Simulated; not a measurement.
# Cd2Cu2F8, PBE: a self-consistent calculation at fixed positions

Program: an electronic-structure code (development build), plane waves with its own PAW datasets. The cell matches entry 4030528 of the Crystallography Open Database, at 0.993 times its volume per atom.

## Input

Lengths are in Å, energies in eV and positions fractional. Keys for the starting density, mixing and convergence are left out.

```yaml
crystal:
  lattice:
    - [-2.65809916, 2.65809916, 5.14857044]
    - [2.65809916, -2.65809916, 5.14857044]
    - [2.65809916, 2.65809916, -5.14857044]
  atoms:
    - { symbol: Cd, position: [0.25, 0.25, 0.0], spin: 0.0 }
    - { symbol: Cd, position: [0.75, 0.75, 0.0], spin: 0.0 }
    - { symbol: Cu, position: [0.5, 0.0, 0.5], spin: 1.0 }
    - { symbol: Cu, position: [0.0, 0.5, 0.5], spin: 1.0 }
    - { symbol: F, position: [0.8101, 0.3101, 0.8662], spin: 0.0 }
    - { symbol: F, position: [0.3101, 0.4439, 0.5], spin: 0.0 }
    - { symbol: F, position: [0.4439, 0.9439, 0.1338], spin: 0.0 }
    - { symbol: F, position: [0.9439, 0.8101, 0.5], spin: 0.0 }
    - { symbol: F, position: [0.6899, 0.5561, 0.5], spin: 0.0 }
    - { symbol: F, position: [0.1899, 0.6899, 0.1338], spin: 0.0 }
    - { symbol: F, position: [0.0561, 0.1899, 0.5], spin: 0.0 }
    - { symbol: F, position: [0.5561, 0.0561, 0.8662], spin: 0.0 }
kpoints:
  mp_grid: { grid: [4, 4, 5], shift: [0.0, 0.0, 0.0] }
magnetization:
  spin_polarized: true
scf:
  occupations: { method: fermi_dirac }
hamiltonian:
  pseudopotentials: { kind: paw }
  xc: pbe
basis:
  ecutwfc: 420
```

## Result

- Free energy: -36226.0026 eV per cell, -3018.8336 eV per atom (its zero depends on the PAW datasets)
- Energy extrapolated to zero smearing: -36226.0013 eV per cell
- Valence electrons: 134
- k-points at the start of the run: 27
- Spin: collinear
- Total spin moment of the cell: about 2.0 μB

Electrons near each atom are the smooth valence density's integral over a sphere (radii in Å: Cd 1.40, Cu 1.40, F 0.96). The spheres may overlap, only waves up to 11 Å⁻¹ are summed, and the values aren't ionic charges. The spin moments are the program's own, from other spheres that don't overlap.

| Atom | Electrons | Spin moment, μB |
|---|---|---|
| Cd 1 | 18.59 | 0.01 |
| Cd 2 | 18.59 | 0.01 |
| Cu 3 | 19.01 | 0.71 |
| Cu 4 | 19.01 | 0.71 |
| F 5 | 6.71 | 0.07 |
| F 6 | 6.71 | 0.07 |
| F 7 | 6.71 | 0.07 |
| F 8 | 6.71 | 0.07 |
| F 9 | 6.71 | 0.07 |
| F 10 | 6.71 | 0.07 |
| F 11 | 6.71 | 0.07 |
| F 12 | 6.71 | 0.07 |

Long-wave Fourier components of the smooth valence density, as its integral over the cell times exp(-iG·r), in electrons:

| h k l | d, Å | Re | Im |
|---|---|---|---|
| 1 1 -1 | 5.149 | -1.48 | 0.00 |
| 0 0 1 | 3.759 | -8.99 | 0.00 |
| 1 -1 0 | 3.759 | -8.99 | 0.00 |
| 0 2 -1 | 3.036 | -55.8 | 0.00 |
| 1 1 0 | 3.036 | -55.8 | 0.00 |
| 1 1 -2 | 3.036 | -55.8 | 0.00 |
| 2 0 -1 | 3.036 | -55.8 | 0.00 |
| 1 -1 1 | 2.658 | 24.7 | 0.00 |
| 1 -1 -1 | 2.658 | 24.7 | 0.00 |
| 2 2 -2 | 2.574 | 11.0 | 0.00 |
| 0 2 0 | 2.362 | 3.64 | 0.00 |
| 0 2 -2 | 2.362 | 3.64 | 0.00 |
| 2 0 0 | 2.362 | 3.64 | 0.00 |
| 2 0 -2 | 2.362 | 3.64 | 0.00 |

This state isn't known to be the ground state.
